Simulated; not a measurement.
# Bi2Ag2O6Nd2Mg4, a composed functional: a self-consistent calculation at fixed positions

Program: an electronic-structure code (development build), plane waves with its own PAW datasets. The cell is a stack of two films. It was generated, and needn't be a real material.

## Input

Lengths are in Å, energies in eV and positions fractional. Keys for the starting density, mixing and convergence are left out.

```yaml
crystal:
  lattice:
    - [5.804229, -0.025797, -0.067381]
    - [-2.879618, -5.173951, -0.032972]
    - [-0.122025, 0.138439, 11.028146]
  atoms:
    - { symbol: Bi, position: [0.862755, 0.13924, 0.064682] }
    - { symbol: Bi, position: [0.190037, 0.795388, 0.26749] }
    - { symbol: Ag, position: [0.796537, 0.035233, 0.377994] }
    - { symbol: Ag, position: [0.474088, 0.416478, 0.170402] }
    - { symbol: O, position: [0.238327, 0.04338, 0.094031] }
    - { symbol: O, position: [0.656977, 0.185203, 0.244518] }
    - { symbol: O, position: [0.173148, 0.198842, 0.312022] }
    - { symbol: O, position: [0.26215, 0.510383, 0.094241] }
    - { symbol: O, position: [0.739143, 0.679104, 0.281613] }
    - { symbol: O, position: [0.762088, 0.488496, 0.041086] }
    - { symbol: Nd, position: [0.020311, 0.157627, 0.732544] }
    - { symbol: Nd, position: [0.63371, 0.478658, 0.849644] }
    - { symbol: Mg, position: [0.98649, 0.643623, 0.549322] }
    - { symbol: Mg, position: [0.50936, 0.665252, 0.544189] }
    - { symbol: Mg, position: [0.468388, 0.142579, 0.561324] }
    - { symbol: Mg, position: [0.330359, 0.819839, 0.789947] }
kpoints:
  mp_grid: { grid: [4, 4, 2], shift: [0.0, 0.5, 0.0] }
magnetization:
  spin_polarized: false
scf:
  occupations: { method: fermi_dirac }
  lower_state_search: standard
hamiltonian:
  pseudopotentials: { kind: paw }
  xc: { exchange: r2scan, correlation: pbe }
basis:
  ecutwfc: 500
```

## Result

- Free energy: -65812.6733 eV per cell, -4113.2921 eV per atom (its zero depends on the PAW datasets)
- Energy extrapolated to zero smearing: -65812.2486 eV per cell
- Valence electrons: 172
- k-points at the start of the run: 16
- Spin: not polarised

Electrons near each atom are the smooth valence density's integral over a sphere (radii in Å: Bi 1.40, Ag 1.40, O 0.95, Nd 1.40, Mg 1.40). The spheres may overlap, only waves up to 11 Å⁻¹ are summed, and the values aren't ionic charges.

| Atom | Electrons |
|---|---|
| Bi 1 | 12.51 |
| Bi 2 | 12.46 |
| Ag 3 | 18.20 |
| Ag 4 | 18.80 |
| O 5 | 5.54 |
| O 6 | 5.57 |
| O 7 | 5.54 |
| O 8 | 5.70 |
| O 9 | 5.61 |
| O 10 | 5.63 |
| Nd 11 | 11.51 |
| Nd 12 | 11.54 |
| Mg 13 | 8.85 |
| Mg 14 | 8.87 |
| Mg 15 | 8.87 |
| Mg 16 | 8.87 |

Long-wave Fourier components of the smooth valence density, as its integral over the cell times exp(-iG·r), in electrons:

| h k l | d, Å | Re | Im |
|---|---|---|---|
| 0 0 1 | 11.023 | 0.53 | -31.6 |
| 0 0 2 | 5.512 | -18.2 | -14.6 |
| 0 1 0 | 5.186 | 3.25 | -11.2 |
| 1 0 0 | 5.082 | -9.23 | 9.08 |
| 1 -1 0 | 5.046 | 11.5 | -0.34 |
| 0 1 -1 | 4.739 | -10.8 | -11.2 |
| 1 0 -1 | 4.673 | -8.19 | -5.26 |
| 0 1 1 | 4.647 | -25.7 | -20.1 |
| 1 -1 -1 | 4.601 | 4.77 | 1.82 |
| 1 -1 1 | 4.576 | 8.84 | -15.7 |
| 1 0 1 | 4.560 | 1.63 | -1.31 |
| 0 1 -2 | 3.825 | 5.89 | -17.6 |
| 1 0 -2 | 3.797 | 19.1 | 5.58 |
| 1 -1 -2 | 3.736 | 4.19 | 8.30 |

This state isn't known to be the ground state.
